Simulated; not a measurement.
# NbIr3, PBE: a self-consistent calculation at fixed positions

Program: an electronic-structure code (development build), plane waves with its own PAW datasets. The cell matches entry 1523509 of the Crystallography Open Database, at 0.997 times its volume per atom.

## Input

Lengths are in Å, energies in eV and positions fractional. Keys for the starting density, mixing and convergence are left out.

```yaml
crystal:
  lattice:
    - [3.88864551, 0.0, 0.0]
    - [0.0, 3.88864551, 0.0]
    - [0.0, 0.0, 3.88864551]
  atoms:
    - { symbol: Nb, position: [0.0, 0.0, 0.0] }
    - { symbol: Ir, position: [0.0, 0.5, 0.5] }
    - { symbol: Ir, position: [0.5, 0.0, 0.5] }
    - { symbol: Ir, position: [0.5, 0.5, 0.0] }
kpoints:
  mp_grid: { grid: [5, 5, 5], shift: [0.0, 0.0, 0.0] }
magnetization:
  spin_polarized: false
scf:
  occupations: { method: fermi_dirac }
hamiltonian:
  pseudopotentials: { kind: paw }
  xc: pbe
basis:
  ecutwfc: 420
```

## Result

- Free energy: -40360.6389 eV per cell, -10090.1597 eV per atom (its zero depends on the PAW datasets)
- Energy extrapolated to zero smearing: -40360.6032 eV per cell
- Valence electrons: 64
- k-points at the start of the run: 10
- Spin: not polarised

Electrons near each atom are the smooth valence density's integral over a sphere (radii in Å: Nb 1.40, Ir 1.40). The spheres may overlap, only waves up to 11 Å⁻¹ are summed, and the values aren't ionic charges.

| Atom | Electrons |
|---|---|
| Nb 1 | 11.60 |
| Ir 2 | 16.23 |
| Ir 3 | 16.23 |
| Ir 4 | 16.23 |

Long-wave Fourier components of the smooth valence density, as its integral over the cell times exp(-iG·r), in electrons:

| h k l | d, Å | Re | Im |
|---|---|---|---|
| 0 0 1 | 3.889 | -3.61 | 0.00 |
| 0 1 0 | 3.889 | -3.61 | 0.00 |
| 1 0 0 | 3.889 | -3.61 | 0.00 |
| 0 1 1 | 2.750 | -2.98 | 0.00 |
| 0 1 -1 | 2.750 | -2.98 | 0.00 |
| 1 0 1 | 2.750 | -2.98 | 0.00 |
| 1 0 -1 | 2.750 | -2.98 | 0.00 |
| 1 1 0 | 2.750 | -2.98 | 0.00 |
| 1 -1 0 | 2.750 | -2.98 | 0.00 |
| 1 1 1 | 2.245 | 25.1 | 0.00 |
| 1 1 -1 | 2.245 | 25.1 | 0.00 |
| 1 -1 1 | 2.245 | 25.1 | 0.00 |
| 1 -1 -1 | 2.245 | 25.1 | 0.00 |
| 0 0 2 | 1.944 | 19.5 | 0.00 |

This state isn't known to be the ground state.
